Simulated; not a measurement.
# Ag2Zr2, PBE: a self-consistent calculation at fixed positions

Program: an electronic-structure code (development build), plane waves with its own PAW datasets. The cell is strained, with displaced atoms. It was generated, and needn't be a real material.

## Input

Lengths are in Å, energies in eV and positions fractional. Keys for the starting density, mixing and convergence are left out.

```yaml
crystal:
  lattice:
    - [3.542411, 0.005267, 0.004212]
    - [0.005267, 3.547138, -0.003954]
    - [0.00802, -0.007528, 6.722036]
  atoms:
    - { symbol: Ag, position: [0.991373, 0.485178, 0.104168] }
    - { symbol: Ag, position: [0.506413, 0.989045, 0.892047] }
    - { symbol: Zr, position: [0.004699, 0.500283, 0.649874] }
    - { symbol: Zr, position: [0.488383, 0.007331, 0.363137] }
kpoints:
  mp_grid: { grid: [5, 5, 3], shift: [0.5, 0.5, 0.5] }
magnetization:
  spin_polarized: false
scf:
  occupations: { method: fermi_dirac }
  lower_state_search: "off"
hamiltonian:
  pseudopotentials: { kind: paw }
  xc: pbe
basis:
  ecutwfc: 420
```

## Result

- Free energy: -23549.2658 eV per cell, -5887.3164 eV per atom (its zero depends on the PAW datasets)
- Energy extrapolated to zero smearing: -23549.2179 eV per cell
- Valence electrons: 62
- k-points at the start of the run: 38
- Spin: not polarised

Electrons near each atom are the smooth valence density's integral over a sphere (radii in Å: Ag 1.40, Zr 1.40). The spheres may overlap, only waves up to 11 Å⁻¹ are summed, and the values aren't ionic charges.

| Atom | Electrons |
|---|---|
| Ag 1 | 18.11 |
| Ag 2 | 18.14 |
| Zr 3 | 9.92 |
| Zr 4 | 9.89 |

Long-wave Fourier components of the smooth valence density, as its integral over the cell times exp(-iG·r), in electrons:

| h k l | d, Å | Re | Im |
|---|---|---|---|
| 0 0 1 | 6.722 | 14.6 | 0.85 |
| 0 1 0 | 3.547 | 0.01 | -0.65 |
| 1 0 0 | 3.542 | 0.02 | 0.61 |
| 0 0 2 | 3.361 | 3.51 | 0.38 |
| 0 1 -1 | 3.140 | 0.97 | -6.54 |
| 1 0 1 | 3.137 | 0.48 | -5.13 |
| 0 1 1 | 3.134 | -2.09 | 6.37 |
| 1 0 -1 | 3.131 | 0.66 | 7.87 |
| 1 1 0 | 2.510 | -30.7 | -1.88 |
| 1 -1 0 | 2.503 | -30.6 | 1.18 |
| 0 1 -2 | 2.442 | 1.67 | -29.1 |
| 1 0 2 | 2.441 | 0.11 | -28.7 |
| 0 1 2 | 2.437 | -1.22 | 28.9 |
| 1 0 -2 | 2.435 | -0.55 | 29.3 |

This state isn't known to be the ground state.
